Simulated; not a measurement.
# BePd, r2SCAN: a self-consistent calculation at fixed positions

Program: an electronic-structure code (development build), plane waves with its own PAW datasets. The cell matches entry 9008808 of the Crystallography Open Database, at 1.008 times its volume per atom.

## Input

Lengths are in Å, energies in eV and positions fractional. Keys for the starting density, mixing and convergence are left out.

```yaml
crystal:
  lattice:
    - [2.820475, 0.0, 0.0]
    - [0.0, 2.820475, 0.0]
    - [0.0, 0.0, 2.820475]
  atoms:
    - { symbol: Be, position: [0.0, 0.0, 0.0] }
    - { symbol: Pd, position: [0.5, 0.5, 0.5] }
kpoints:
  mp_grid: { grid: [6, 6, 6], shift: [0.5, 0.5, 0.5] }
magnetization:
  spin_polarized: false
scf:
  occupations: { method: gaussian, width: 0.1519 }
  lower_state_search: "off"
hamiltonian:
  pseudopotentials: { kind: paw }
  xc: r2scan
basis:
  ecutwfc: 500
```

## Result

- Free energy: -7080.2052 eV per cell, -3540.1026 eV per atom (its zero depends on the PAW datasets)
- Energy extrapolated to zero smearing: -7080.1971 eV per cell
- Valence electrons: 20
- k-points at the start of the run: 10
- Spin: not polarised

Electrons near each atom are the smooth valence density's integral over a sphere (radii in Å: Be 1.31, Pd 1.40). The spheres may overlap, only waves up to 11 Å⁻¹ are summed, and the values aren't ionic charges.

| Atom | Electrons |
|---|---|
| Be 1 | 2.15 |
| Pd 2 | 17.59 |

Long-wave Fourier components of the smooth valence density, as its integral over the cell times exp(-iG·r), in electrons:

| h k l | d, Å | Re | Im |
|---|---|---|---|
| 0 0 1 | 2.821 | -10.6 | 0.00 |
| 0 1 0 | 2.821 | -10.6 | 0.00 |
| 1 0 0 | 2.821 | -10.6 | 0.00 |
| 0 1 1 | 1.994 | 7.34 | 0.00 |
| 0 1 -1 | 1.994 | 7.34 | 0.00 |
| 1 0 1 | 1.994 | 7.34 | 0.00 |
| 1 0 -1 | 1.994 | 7.34 | 0.00 |
| 1 1 0 | 1.994 | 7.34 | 0.00 |
| 1 -1 0 | 1.994 | 7.34 | 0.00 |
| 1 1 1 | 1.628 | -5.17 | 0.00 |
| 1 1 -1 | 1.628 | -5.17 | 0.00 |
| 1 -1 1 | 1.628 | -5.17 | 0.00 |
| 1 -1 -1 | 1.628 | -5.17 | 0.00 |
| 0 0 2 | 1.410 | 3.50 | 0.00 |

This state isn't known to be the ground state.
